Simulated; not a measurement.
# Mg2Ir2Sb2, PBE: a self-consistent calculation at fixed positions

Program: an electronic-structure code (development build), plane waves with its own PAW datasets. The cell is a known structure type with other elements put in, then strained and with its atoms displaced. It was generated, and needn't be a real material.

## Input

Lengths are in Å, energies in eV and positions fractional. Keys for the starting density, mixing and convergence are left out.

```yaml
crystal:
  lattice:
    - [4.312866, 0.008655, -0.012311]
    - [0.008655, 4.344079, 0.004718]
    - [-0.020984, 0.008042, 7.326114]
  atoms:
    - { symbol: Mg, position: [0.03335, 0.956558, 0.002232] }
    - { symbol: Mg, position: [0.538988, 0.589525, 0.023036] }
    - { symbol: Ir, position: [0.453419, 0.995678, 0.62304] }
    - { symbol: Ir, position: [0.992197, 0.506851, 0.333814] }
    - { symbol: Sb, position: [0.514931, 0.004354, 0.207153] }
    - { symbol: Sb, position: [0.977259, 0.500835, 0.788372] }
kpoints:
  mp_grid: { grid: [4, 4, 3], shift: [0.5, 0.0, 0.5] }
magnetization:
  spin_polarized: false
scf:
  occupations: { method: fermi_dirac, width: 0.0259 }
  lower_state_search: "off"
hamiltonian:
  pseudopotentials: { kind: paw }
  xc: pbe
basis:
  ecutwfc: 420
```

## Result

- Free energy: -40680.0327 eV per cell, -6780.0055 eV per atom (its zero depends on the PAW datasets)
- Energy extrapolated to zero smearing: -40680.0280 eV per cell
- Valence electrons: 84
- k-points at the start of the run: 24
- Spin: not polarised

Electrons near each atom are the smooth valence density's integral over a sphere (radii in Å: Mg 1.40, Ir 1.40, Sb 1.40). The spheres may overlap, only waves up to 11 Å⁻¹ are summed, and the values aren't ionic charges.

| Atom | Electrons |
|---|---|
| Mg 1 | 9.30 |
| Mg 2 | 9.46 |
| Ir 3 | 15.39 |
| Ir 4 | 15.46 |
| Sb 5 | 13.27 |
| Sb 6 | 13.11 |

Long-wave Fourier components of the smooth valence density, as its integral over the cell times exp(-iG·r), in electrons:

| h k l | d, Å | Re | Im |
|---|---|---|---|
| 0 0 1 | 7.326 | 6.25 | -3.94 |
| 0 1 0 | 4.344 | 0.96 | 7.31 |
| 1 0 0 | 4.313 | 0.55 | -0.15 |
| 0 1 1 | 3.740 | -0.76 | 5.11 |
| 0 1 -1 | 3.733 | -1.83 | 6.29 |
| 1 0 -1 | 3.726 | -0.61 | 0.40 |
| 1 0 1 | 3.707 | 4.69 | 5.66 |
| 0 0 2 | 3.663 | -8.41 | -4.53 |
| 1 1 0 | 3.067 | -25.5 | -8.15 |
| 1 -1 0 | 3.054 | -24.5 | -5.42 |
| 1 1 -1 | 2.831 | 14.8 | -3.48 |
| 1 1 1 | 2.826 | 21.5 | -1.31 |
| 1 -1 -1 | 2.825 | 16.2 | 0.20 |
| 1 -1 1 | 2.814 | 22.2 | 1.68 |

This state isn't known to be the ground state.
